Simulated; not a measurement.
# TbB2Sb2, PBE: a self-consistent calculation at fixed positions

Program: an electronic-structure code (development build), plane waves with its own PAW datasets. The cell is a known structure type with other elements put in, then strained and with its atoms displaced. It was generated, and needn't be a real material.

## Input

Lengths are in Å, energies in eV and positions fractional. Keys for the starting density, mixing and convergence are left out.

```yaml
crystal:
  lattice:
    - [4.27322, -0.065035, -0.069897]
    - [-2.192932, 3.844154, -0.109167]
    - [-0.10986, -0.261552, 6.668629]
  atoms:
    - { symbol: Tb, position: [0.982389, 0.945914, 0.016608] }
    - { symbol: B, position: [0.372001, 0.669827, 0.588854] }
    - { symbol: B, position: [0.655111, 0.354981, 0.269421] }
    - { symbol: Sb, position: [0.352778, 0.65538, 0.200528] }
    - { symbol: Sb, position: [0.656187, 0.278222, 0.718427] }
kpoints:
  mp_grid: { grid: [5, 5, 3], shift: [0.5, 0.0, 0.5] }
magnetization:
  spin_polarized: false
scf:
  occupations: { method: fermi_dirac }
  lower_state_search: "off"
hamiltonian:
  pseudopotentials: { kind: paw }
  xc: pbe
basis:
  ecutwfc: 420
```

## Result

- Free energy: -23215.2369 eV per cell, -4643.0474 eV per atom (its zero depends on the PAW datasets)
- Energy extrapolated to zero smearing: -23214.8334 eV per cell
- Valence electrons: 55
- k-points at the start of the run: 38
- Spin: not polarised

Electrons near each atom are the smooth valence density's integral over a sphere (radii in Å: Tb 1.40, B 1.15, Sb 1.40). The spheres may overlap, only waves up to 11 Å⁻¹ are summed, and the values aren't ionic charges.

| Atom | Electrons |
|---|---|
| Tb 1 | 17.10 |
| B 2 | 2.23 |
| B 3 | 2.34 |
| Sb 4 | 13.34 |
| Sb 5 | 13.07 |

Long-wave Fourier components of the smooth valence density, as its integral over the cell times exp(-iG·r), in electrons:

| h k l | d, Å | Re | Im |
|---|---|---|---|
| 0 0 1 | 6.651 | 15.7 | -2.59 |
| 0 1 0 | 3.802 | 3.10 | 3.04 |
| 1 -1 0 | 3.775 | 1.20 | -0.48 |
| 1 0 0 | 3.673 | -0.80 | 2.01 |
| 0 1 -1 | 3.417 | -4.32 | 4.83 |
| 0 0 2 | 3.325 | -5.09 | -12.9 |
| 1 0 -1 | 3.311 | 25.7 | -1.01 |
| 1 -1 1 | 3.294 | 25.4 | -4.64 |
| 1 -1 -1 | 3.272 | 0.28 | 5.05 |
| 0 1 1 | 3.195 | 25.8 | 9.93 |
| 1 0 1 | 3.128 | -0.61 | -2.42 |
| 0 1 -2 | 2.605 | 12.3 | 5.06 |
| 1 0 -2 | 2.552 | 19.5 | -3.51 |
| 1 -1 2 | 2.505 | 19.2 | -0.38 |

This state isn't known to be the ground state.
